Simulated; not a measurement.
# HfF6Rb2, a composed functional: a self-consistent calculation at fixed positions

Program: an electronic-structure code (development build), plane waves with its own PAW datasets. The cell is strained, with displaced atoms. It was generated, and needn't be a real material.

## Input

Lengths are in Å, energies in eV and positions fractional. Keys for the starting density, mixing and convergence are left out.

```yaml
crystal:
  lattice:
    - [6.19532, -0.008115, 0.105658]
    - [-3.104688, 5.240744, 0.000873]
    - [0.082939, 0.048676, 4.71716]
  atoms:
    - { symbol: Hf, position: [0.984495, 0.993461, 0.008843] }
    - { symbol: F, position: [0.163345, 0.829471, 0.200855] }
    - { symbol: F, position: [0.149143, 0.329901, 0.203808] }
    - { symbol: F, position: [0.666121, 0.835161, 0.219986] }
    - { symbol: F, position: [0.836207, 0.168702, 0.809773] }
    - { symbol: F, position: [0.334207, 0.169902, 0.800151] }
    - { symbol: F, position: [0.834012, 0.670302, 0.802413] }
    - { symbol: Rb, position: [0.323652, 0.661338, 0.687082] }
    - { symbol: Rb, position: [0.665133, 0.317602, 0.313031] }
kpoints:
  mp_grid: { grid: [2, 2, 3], shift: [0, 0, 0] }
magnetization:
  spin_polarized: false
scf:
  occupations: { method: fermi_dirac }
hamiltonian:
  pseudopotentials: { kind: paw }
  xc:
    exchange: pbe
    correlation: pbe
    exx: { coeff: 0.407, omega: 0.221 }
basis:
  ecutwfc: 420
```

## Result

The hybrid ran on the mesh above. Its free energy and density were then corrected to a 4×4×4 mesh, by adding the change that a PBE run showed between the two meshes.

- Free energy: -27127.3492 eV per cell, -3014.1499 eV per atom (its zero depends on the PAW datasets)
- Valence electrons: 86
- k-points at the start of the run: 8
- Spin: not polarised

Electrons near each atom are the smooth valence density's integral over a sphere (radii in Å: Hf 1.40, F 0.96, Rb 1.40). The spheres may overlap, only waves up to 11 Å⁻¹ are summed, and the values aren't ionic charges.

| Atom | Electrons |
|---|---|
| Hf 1 | 24.48 |
| F 2 | 6.79 |
| F 3 | 6.81 |
| F 4 | 6.83 |
| F 5 | 6.81 |
| F 6 | 6.79 |
| F 7 | 6.81 |
| Rb 8 | 7.46 |
| Rb 9 | 7.46 |

Long-wave Fourier components of the smooth valence density, as its integral over the cell times exp(-iG·r), in electrons:

| h k l | d, Å | Re | Im |
|---|---|---|---|
| 1 -1 0 | 5.338 | 20.7 | 1.88 |
| 1 0 0 | 5.323 | 22.9 | 2.24 |
| 0 1 0 | 5.236 | 22.1 | 0.38 |
| 0 0 1 | 4.714 | 27.9 | -1.59 |
| 1 0 1 | 3.602 | 22.6 | 0.55 |
| 1 -1 1 | 3.568 | 24.9 | 0.51 |
| 0 1 1 | 3.540 | 24.2 | -1.69 |
| 1 -1 -1 | 3.500 | 19.4 | 0.72 |
| 0 1 -1 | 3.468 | 20.2 | 1.89 |
| 1 0 -1 | 3.461 | 24.0 | 3.19 |
| 2 -1 0 | 3.096 | 14.6 | 3.82 |
| 1 -2 0 | 3.045 | 14.6 | -0.70 |
| 1 1 0 | 3.037 | 14.5 | 2.95 |
| 2 -2 0 | 2.669 | -3.19 | 1.25 |

This state isn't known to be the ground state.
